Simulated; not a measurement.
# NaCrCu2, a composed functional: a self-consistent calculation at fixed positions

Program: an electronic-structure code (development build), plane waves with its own PAW datasets. The cell is a known structure type with other elements put in, at an estimated volume. It was generated, and needn't be a real material.

## Input

Lengths are in Å, energies in eV and positions fractional. Keys for the starting density, mixing and convergence are left out.

```yaml
crystal:
  lattice:
    - [1.647361, 2.853306, 0.0]
    - [-1.647361, 2.853306, 0.0]
    - [0.0, -1.902204, 6.001587]
  atoms:
    - { symbol: Na, position: [0.5, 0.5, 0.5] }
    - { symbol: Cr, position: [0.0, 0.0, 0.0] }
    - { symbol: Cu, position: [0.2656, 0.2656, 0.7968] }
    - { symbol: Cu, position: [0.7344, 0.7344, 0.2032] }
kpoints:
  mp_grid: { grid: [4, 4, 2], shift: [0, 0, 0] }
magnetization:
  spin_polarized: false
scf:
  occupations: { method: fermi_dirac }
hamiltonian:
  pseudopotentials: { kind: paw }
  xc:
    exchange: pbe
    correlation: pbe
    exx: { coeff: 0.164, omega: 0.166 }
basis:
  ecutwfc: 420
```

## Result

The hybrid ran on the mesh above. Its free energy and density were then corrected to a 6×6×3 mesh, by adding the change that a PBE run showed between the two meshes.

- Free energy: -18106.9026 eV per cell, -4526.7257 eV per atom (its zero depends on the PAW datasets)
- Valence electrons: 61
- k-points at the start of the run: 14
- Spin: not polarised

Electrons near each atom are the smooth valence density's integral over a sphere (radii in Å: Na 1.40, Cr 1.40, Cu 1.40). The spheres may overlap, only waves up to 11 Å⁻¹ are summed, and the values aren't ionic charges.

| Atom | Electrons |
|---|---|
| Na 1 | 8.69 |
| Cr 2 | 13.73 |
| Cu 3 | 18.86 |
| Cu 4 | 18.86 |

Long-wave Fourier components of the smooth valence density, as its integral over the cell times exp(-iG·r), in electrons:

| h k l | d, Å | Re | Im |
|---|---|---|---|
| 0 0 1 | 6.002 | 14.6 | 0.00 |
| 0 0 2 | 3.001 | -8.34 | 0.00 |
| 0 1 0 | 2.818 | -0.31 | 0.00 |
| 1 0 0 | 2.818 | -0.31 | 0.00 |
| 1 1 -1 | 2.818 | -0.31 | 0.00 |
| 1 0 -1 | 2.720 | -12.1 | 0.00 |
| 1 1 0 | 2.720 | -12.1 | 0.00 |
| 0 1 -1 | 2.720 | -12.1 | 0.00 |
| 1 0 1 | 2.410 | 37.8 | 0.00 |
| 1 1 -2 | 2.410 | 37.8 | 0.00 |
| 0 1 1 | 2.410 | 37.8 | 0.00 |
| 1 0 -2 | 2.236 | -10.1 | 0.00 |
| 1 1 1 | 2.236 | -10.1 | 0.00 |
| 0 1 -2 | 2.236 | -10.1 | 0.00 |

This state isn't known to be the ground state.
